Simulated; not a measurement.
# YHg, PBE: a self-consistent calculation at fixed positions

Program: an electronic-structure code (development build), plane waves with its own PAW datasets. The cell is a known structure type with other elements put in, then strained and with its atoms displaced. It was generated, and needn't be a real material.

## Input

Lengths are in Å, energies in eV and positions fractional. Keys for the starting density, mixing and convergence are left out.

```yaml
crystal:
  lattice:
    - [3.684214, -0.024905, 0.002589]
    - [-0.024905, 3.767875, 0.041792]
    - [0.002589, 0.041792, 3.653591]
  atoms:
    - { symbol: "Y", position: [0.954097, 0.9517, 0.050731] }
    - { symbol: Hg, position: [0.517349, 0.457918, 0.568937] }
kpoints:
  mp_grid: { grid: [5, 5, 5], shift: [0.5, 0.0, 0.0] }
magnetization:
  spin_polarized: false
scf:
  occupations: { method: fermi_dirac }
  lower_state_search: "off"
hamiltonian:
  pseudopotentials: { kind: paw }
  xc: pbe
basis:
  ecutwfc: 420
```

## Result

- Free energy: -17663.1166 eV per cell, -8831.5583 eV per atom (its zero depends on the PAW datasets)
- Energy extrapolated to zero smearing: -17663.0813 eV per cell
- Valence electrons: 31
- k-points at the start of the run: 63
- Spin: not polarised

Electrons near each atom are the smooth valence density's integral over a sphere (radii in Å: Y 1.40, Hg 1.40). The spheres may overlap, only waves up to 11 Å⁻¹ are summed, and the values aren't ionic charges.

| Atom | Electrons |
|---|---|
| Y 1 | 8.83 |
| Hg 2 | 18.70 |

Long-wave Fourier components of the smooth valence density, as its integral over the cell times exp(-iG·r), in electrons:

| h k l | d, Å | Re | Im |
|---|---|---|---|
| 0 1 0 | 3.767 | -7.94 | -1.88 |
| 1 0 0 | 3.684 | -8.27 | 3.43 |
| 0 0 1 | 3.653 | -7.05 | 4.07 |
| 0 1 1 | 2.652 | 15.4 | -1.94 |
| 1 -1 0 | 2.652 | 14.8 | -4.12 |
| 1 1 0 | 2.616 | 14.4 | 4.12 |
| 1 0 1 | 2.596 | 13.6 | -5.74 |
| 0 1 -1 | 2.593 | 11.8 | 9.49 |
| 1 0 -1 | 2.592 | 13.8 | 5.91 |
| 1 -1 -1 | 2.161 | -5.39 | 0.49 |
| 1 1 1 | 2.144 | -4.99 | 3.23 |
| 1 -1 1 | 2.131 | -2.74 | 5.02 |
| 1 1 -1 | 2.110 | -4.94 | -2.07 |
| 0 2 0 | 1.883 | 8.08 | 4.95 |

This state isn't known to be the ground state.
